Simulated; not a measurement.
# F4S4Au6, r2SCAN: a self-consistent calculation at fixed positions

Program: an electronic-structure code (development build), plane waves with its own PAW datasets. The cell is a known structure type with other elements put in, then strained and with its atoms displaced. It was generated, and needn't be a real material.

## Input

Lengths are in Å, energies in eV and positions fractional. Keys for the starting density, mixing and convergence are left out.

```yaml
crystal:
  lattice:
    - [-3.670463, 3.665731, 3.734308]
    - [3.674819, -3.722091, 3.795024]
    - [3.848073, 3.8997, -3.790668]
  atoms:
    - { symbol: F, position: [0.077398, 0.094016, 0.078875] }
    - { symbol: F, position: [0.489848, 0.99485, 0.416552] }
    - { symbol: F, position: [0.415765, 0.500769, 0.99723] }
    - { symbol: F, position: [0.002449, 0.419947, 0.501493] }
    - { symbol: S, position: [0.586702, 0.590584, 0.592688] }
    - { symbol: S, position: [0.504541, 0.002258, 0.919581] }
    - { symbol: S, position: [0.909099, 0.494553, 0.000737] }
    - { symbol: S, position: [0.999949, 0.907622, 0.501956] }
    - { symbol: Au, position: [0.262911, 0.583098, 0.336765] }
    - { symbol: Au, position: [0.749923, 0.932837, 0.177337] }
    - { symbol: Au, position: [0.33495, 0.250865, 0.586592] }
    - { symbol: Au, position: [0.177065, 0.750377, 0.922191] }
    - { symbol: Au, position: [0.577572, 0.3169, 0.250927] }
    - { symbol: Au, position: [0.911027, 0.168921, 0.748263] }
kpoints:
  mp_grid: { grid: [4, 4, 4], shift: [0.0, 0.5, 0.0] }
magnetization:
  spin_polarized: false
scf:
  occupations: { method: cold, width: 0.0111 }
  lower_state_search: "off"
hamiltonian:
  pseudopotentials: { kind: paw }
  xc: r2scan
basis:
  ecutwfc: 500
```

## Result

- Free energy: -85834.1875 eV per cell, -6131.0134 eV per atom (its zero depends on the PAW datasets)
- Energy extrapolated to zero smearing: -85834.1874 eV per cell
- Valence electrons: 166
- k-points at the start of the run: 32
- Spin: not polarised

Electrons near each atom are the smooth valence density's integral over a sphere (radii in Å: F 0.96, S 1.32, Au 1.40). The spheres may overlap, only waves up to 11 Å⁻¹ are summed, and the values aren't ionic charges.

| Atom | Electrons |
|---|---|
| F 1 | 6.65 |
| F 2 | 6.66 |
| F 3 | 6.65 |
| F 4 | 6.65 |
| S 5 | 5.75 |
| S 6 | 5.86 |
| S 7 | 5.68 |
| S 8 | 5.64 |
| Au 9 | 17.94 |
| Au 10 | 17.95 |
| Au 11 | 17.92 |
| Au 12 | 17.92 |
| Au 13 | 17.94 |
| Au 14 | 17.97 |

Long-wave Fourier components of the smooth valence density, as its integral over the cell times exp(-iG·r), in electrons:

| h k l | d, Å | Re | Im |
|---|---|---|---|
| 0 0 1 | 5.460 | -0.78 | -13.7 |
| 0 1 -1 | 5.375 | 0.95 | 14.6 |
| 0 1 0 | 5.324 | 1.60 | -15.8 |
| 1 0 -1 | 5.315 | 0.24 | -14.7 |
| 1 0 0 | 5.295 | -2.82 | -14.0 |
| 1 -1 0 | 5.209 | -2.79 | 16.2 |
| 1 -1 1 | 3.779 | -5.69 | 1.48 |
| 1 1 -1 | 3.764 | -6.02 | -0.71 |
| 1 -1 -1 | 3.758 | -7.52 | -0.61 |
| 0 1 -2 | 3.146 | 15.7 | 27.7 |
| 1 0 -2 | 3.128 | -15.1 | -26.4 |
| 1 0 1 | 3.115 | 16.3 | 25.3 |
| 0 1 1 | 3.115 | 15.6 | 22.0 |
| 1 1 -2 | 3.113 | -15.9 | -28.6 |

This state isn't known to be the ground state.
